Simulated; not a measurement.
# Ru6AlNbHo4Sn4, a composed functional: a self-consistent calculation at fixed positions

Program: an electronic-structure code (development build), plane waves with its own PAW datasets. The cell is a stack of two films. It was generated, and needn't be a real material.

## Input

Lengths are in Å, energies in eV and positions fractional. Keys for the starting density, mixing and convergence are left out.

```yaml
crystal:
  lattice:
    - [4.49457, 0.024946, 0.003463]
    - [-0.03739, -6.638483, 0.038682]
    - [0.008749, -0.065202, 11.332315]
  atoms:
    - { symbol: Ru, position: [0.505906, 0.754865, 0.087649] }
    - { symbol: Ru, position: [0.501255, 0.252926, 0.086125] }
    - { symbol: Al, position: [0.00653, 0.497705, 0.082676] }
    - { symbol: Nb, position: [0.010957, 0.00905, 0.090524] }
    - { symbol: Ho, position: [0.039477, 0.578188, 0.713552] }
    - { symbol: Ho, position: [0.546691, 0.071914, 0.335106] }
    - { symbol: Ho, position: [0.040079, 0.074317, 0.793641] }
    - { symbol: Ho, position: [0.532931, 0.575419, 0.40648] }
    - { symbol: Ru, position: [0.027155, 0.76895, 0.245534] }
    - { symbol: Ru, position: [0.537355, 0.878702, 0.632484] }
    - { symbol: Ru, position: [0.032094, 0.271566, 0.49447] }
    - { symbol: Ru, position: [0.542793, 0.374169, 0.880427] }
    - { symbol: Sn, position: [0.036424, 0.872631, 0.49227] }
    - { symbol: Sn, position: [0.543463, 0.772095, 0.878311] }
    - { symbol: Sn, position: [0.023742, 0.3724, 0.242064] }
    - { symbol: Sn, position: [0.535754, 0.273291, 0.63334] }
kpoints:
  mp_grid: { grid: [4, 3, 2], shift: [0.5, 0.0, 0.0] }
magnetization:
  spin_polarized: false
scf:
  occupations: { method: fermi_dirac }
  lower_state_search: "off"
hamiltonian:
  pseudopotentials: { kind: paw }
  xc:
    exchange: { pbe: { weight: 1.0, kappa: 1.002, mu: 0.2789 } }
    correlation: pbesol
basis:
  ecutwfc: 420
```

## Result

- Free energy: -110734.8995 eV per cell, -6920.9312 eV per atom (its zero depends on the PAW datasets)
- Energy extrapolated to zero smearing: -110733.4325 eV per cell
- Valence electrons: 252
- k-points at the start of the run: 12
- Spin: not polarised

Electrons near each atom are the smooth valence density's integral over a sphere (radii in Å: Ru 1.40, Al 1.40, Nb 1.40, Ho 1.40, Sn 1.40). The spheres may overlap, only waves up to 11 Å⁻¹ are summed, and the values aren't ionic charges.

| Atom | Electrons |
|---|---|
| Ru 1 | 15.15 |
| Ru 2 | 15.13 |
| Al 3 | 2.80 |
| Nb 4 | 11.40 |
| Ho 5 | 19.00 |
| Ho 6 | 19.01 |
| Ho 7 | 18.99 |
| Ho 8 | 19.00 |
| Ru 9 | 15.36 |
| Ru 10 | 15.13 |
| Ru 11 | 15.11 |
| Ru 12 | 15.06 |
| Sn 13 | 12.49 |
| Sn 14 | 12.56 |
| Sn 15 | 12.81 |
| Sn 16 | 12.49 |

Long-wave Fourier components of the smooth valence density, as its integral over the cell times exp(-iG·r), in electrons:

| h k l | d, Å | Re | Im |
|---|---|---|---|
| 0 0 1 | 11.332 | -13.2 | -2.27 |
| 0 1 0 | 6.638 | 9.55 | -0.15 |
| 0 1 1 | 5.757 | 4.86 | -2.94 |
| 0 1 -1 | 5.699 | -0.23 | 3.38 |
| 0 0 2 | 5.666 | -16.4 | -1.54 |
| 1 0 0 | 4.494 | -13.8 | 2.75 |
| 0 1 2 | 4.334 | 4.17 | -11.5 |
| 0 1 -2 | 4.285 | -2.11 | 3.01 |
| 1 0 1 | 4.180 | -10.7 | 5.73 |
| 1 0 -1 | 4.175 | -14.4 | -5.55 |
| 0 0 3 | 3.777 | -5.97 | -23.5 |
| 1 -1 0 | 3.741 | 6.60 | 0.44 |
| 1 1 0 | 3.702 | 7.05 | -0.46 |
| 1 -1 -1 | 3.558 | 15.1 | -9.98 |

This state isn't known to be the ground state.
